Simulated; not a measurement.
# N4Sb4Se4, PBEsol with spin-orbit coupling: a self-consistent calculation at fixed positions

Program: an electronic-structure code (development build), plane waves with its own PAW datasets. The cell is a known structure type with other elements put in, at an estimated volume. It was generated, and needn't be a real material.

## Input

Lengths are in Å, energies in eV and positions fractional. Keys for the starting density, mixing and convergence are left out.

```yaml
crystal:
  lattice:
    - [6.182892, 0.0, 0.0]
    - [0.0, 6.182892, 0.0]
    - [0.0, 0.0, 6.182892]
  atoms:
    - { symbol: "N", position: [0.2539, 0.7461, 0.2461] }
    - { symbol: "N", position: [0.2461, 0.2539, 0.7461] }
    - { symbol: "N", position: [0.7539, 0.7539, 0.7539] }
    - { symbol: "N", position: [0.7461, 0.2461, 0.2539] }
    - { symbol: Sb, position: [0.12677, 0.12677, 0.12677] }
    - { symbol: Sb, position: [0.37323, 0.87323, 0.62677] }
    - { symbol: Sb, position: [0.62677, 0.37323, 0.87323] }
    - { symbol: Sb, position: [0.87323, 0.62677, 0.37323] }
    - { symbol: Se, position: [0.63232, 0.86768, 0.13232] }
    - { symbol: Se, position: [0.86768, 0.13232, 0.63232] }
    - { symbol: Se, position: [0.13232, 0.63232, 0.86768] }
    - { symbol: Se, position: [0.36768, 0.36768, 0.36768] }
kpoints:
  mp_grid: { grid: [3, 3, 3], shift: [0.0, 0.0, 0.0] }
magnetization:
  noncollinear: true
  spin_orbit: true
scf:
  occupations: { method: fermi_dirac, width: 0.0627 }
hamiltonian:
  pseudopotentials: { kind: paw_fr }
  xc: pbesol
basis:
  ecutwfc: 420
```

## Result

- Free energy: -48840.0831 eV per cell, -4070.0069 eV per atom (its zero depends on the PAW datasets)
- Energy extrapolated to zero smearing: -48840.0547 eV per cell
- Valence electrons: 144
- k-points at the start of the run: 4
- Spin: spinor wavefunctions, with every site's spin moment under 0.01 μB

Electrons near each atom are the smooth valence density's integral over a sphere (radii in Å: N 1.02, Sb 1.40, Se 1.40). The spheres may overlap, only waves up to 11 Å⁻¹ are summed, and the values aren't ionic charges.

| Atom | Electrons |
|---|---|
| N 1 | 4.35 |
| N 2 | 4.35 |
| N 3 | 4.35 |
| N 4 | 4.35 |
| Sb 5 | 12.89 |
| Sb 6 | 12.89 |
| Sb 7 | 12.89 |
| Sb 8 | 12.89 |
| Se 9 | 14.82 |
| Se 10 | 14.82 |
| Se 11 | 14.82 |
| Se 12 | 14.82 |

Long-wave Fourier components of the smooth valence density, as its integral over the cell times exp(-iG·r), in electrons:

| h k l | d, Å | Re | Im |
|---|---|---|---|
| 0 1 1 | 4.372 | 0.00 | 3.97 |
| 0 1 -1 | 4.372 | 0.00 | 3.97 |
| 1 0 1 | 4.372 | 0.00 | 3.97 |
| 1 0 -1 | 4.372 | 0.00 | -3.97 |
| 1 1 0 | 4.372 | 0.00 | 3.97 |
| 1 -1 0 | 4.372 | 0.00 | 3.97 |
| 1 1 1 | 3.570 | -0.86 | 18.9 |
| 1 1 -1 | 3.570 | -0.86 | -18.9 |
| 1 -1 1 | 3.570 | -0.86 | -18.9 |
| 1 -1 -1 | 3.570 | -0.86 | 18.9 |
| 0 0 2 | 3.091 | -18.4 | 0.00 |
| 0 2 0 | 3.091 | -18.4 | 0.00 |
| 2 0 0 | 3.091 | -18.4 | 0.00 |
| 0 1 2 | 2.765 | 0.00 | -50.4 |

This state isn't known to be the ground state.
